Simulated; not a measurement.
# Ag5Rb2LaH6, PBE: a self-consistent calculation at fixed positions

Program: an electronic-structure code (development build), plane waves with its own PAW datasets. The cell is a known structure type with other elements put in, at an estimated volume. It was generated, and needn't be a real material.

## Input

Lengths are in Å, energies in eV and positions fractional. Keys for the starting density, mixing and convergence are left out.

```yaml
crystal:
  lattice:
    - [0.0, 3.923999, 0.0]
    - [6.452932, -1.961999, 0.0]
    - [0.872419, 0.0, -10.367661]
  atoms:
    - { symbol: Ag, position: [0.01946, 0.03892, 0.7454] }
    - { symbol: Ag, position: [0.98054, 0.96108, 0.2546] }
    - { symbol: Ag, position: [0.0, 0.0, 0.0] }
    - { symbol: Rb, position: [0.25106, 0.50212, 0.29239] }
    - { symbol: Rb, position: [0.74894, 0.49788, 0.70761] }
    - { symbol: La, position: [0.5, 0.0, 0.5] }
    - { symbol: H, position: [0.157, 0.314, 0.8984] }
    - { symbol: H, position: [0.843, 0.686, 0.1016] }
    - { symbol: H, position: [0.1336, 0.2672, 0.5515] }
    - { symbol: H, position: [0.8664, 0.7328, 0.4485] }
    - { symbol: Ag, position: [0.3505, 0.701, 0.96514] }
    - { symbol: Ag, position: [0.6495, 0.299, 0.03486] }
    - { symbol: H, position: [0.4136, 0.8272, 0.7437] }
    - { symbol: H, position: [0.5864, 0.1728, 0.2563] }
kpoints:
  mp_grid: { grid: [5, 3, 2], shift: [0.5, 0.0, 0.0] }
magnetization:
  spin_polarized: false
scf:
  occupations: { method: fermi_dirac }
  lower_state_search: "off"
hamiltonian:
  pseudopotentials: { kind: paw }
  xc: pbe
basis:
  ecutwfc: 420
```

## Result

- Free energy: -50829.4620 eV per cell, -3630.6759 eV per atom (its zero depends on the PAW datasets)
- Energy extrapolated to zero smearing: -50829.3892 eV per cell
- Valence electrons: 130
- k-points at the start of the run: 16
- Spin: not polarised

Electrons near each atom are the smooth valence density's integral over a sphere (radii in Å: Ag 1.40, Rb 1.40, La 1.40, H 0.66). The spheres may overlap, only waves up to 11 Å⁻¹ are summed, and the values aren't ionic charges.

| Atom | Electrons |
|---|---|
| Ag 1 | 17.99 |
| Ag 2 | 17.99 |
| Ag 3 | 18.10 |
| Rb 4 | 7.48 |
| Rb 5 | 7.48 |
| La 6 | 8.15 |
| H 7 | 0.52 |
| H 8 | 0.52 |
| H 9 | 0.59 |
| H 10 | 0.59 |
| Ag 11 | 17.89 |
| Ag 12 | 17.89 |
| H 13 | 0.56 |
| H 14 | 0.56 |

Long-wave Fourier components of the smooth valence density, as its integral over the cell times exp(-iG·r), in electrons:

| h k l | d, Å | Re | Im |
|---|---|---|---|
| 0 0 1 | 10.368 | 38.3 | 0.00 |
| 0 1 0 | 6.430 | 34.1 | 0.00 |
| 0 1 1 | 5.682 | 2.48 | 0.00 |
| 0 1 -1 | 5.270 | 0.16 | 0.00 |
| 0 0 2 | 5.184 | 9.44 | 0.00 |
| 0 1 2 | 4.212 | -19.9 | 0.00 |
| 0 1 -2 | 3.880 | 3.83 | 0.00 |
| 1 0 0 | 3.753 | 21.2 | 0.00 |
| 1 -1 0 | 3.753 | 21.2 | 0.00 |
| 1 0 1 | 3.557 | 2.29 | 0.00 |
| 1 -1 -1 | 3.557 | 2.29 | 0.00 |
| 1 0 -1 | 3.502 | 0.93 | 0.00 |
| 1 -1 1 | 3.502 | 0.93 | 0.00 |
| 0 0 3 | 3.456 | 39.1 | 0.00 |

This state isn't known to be the ground state.
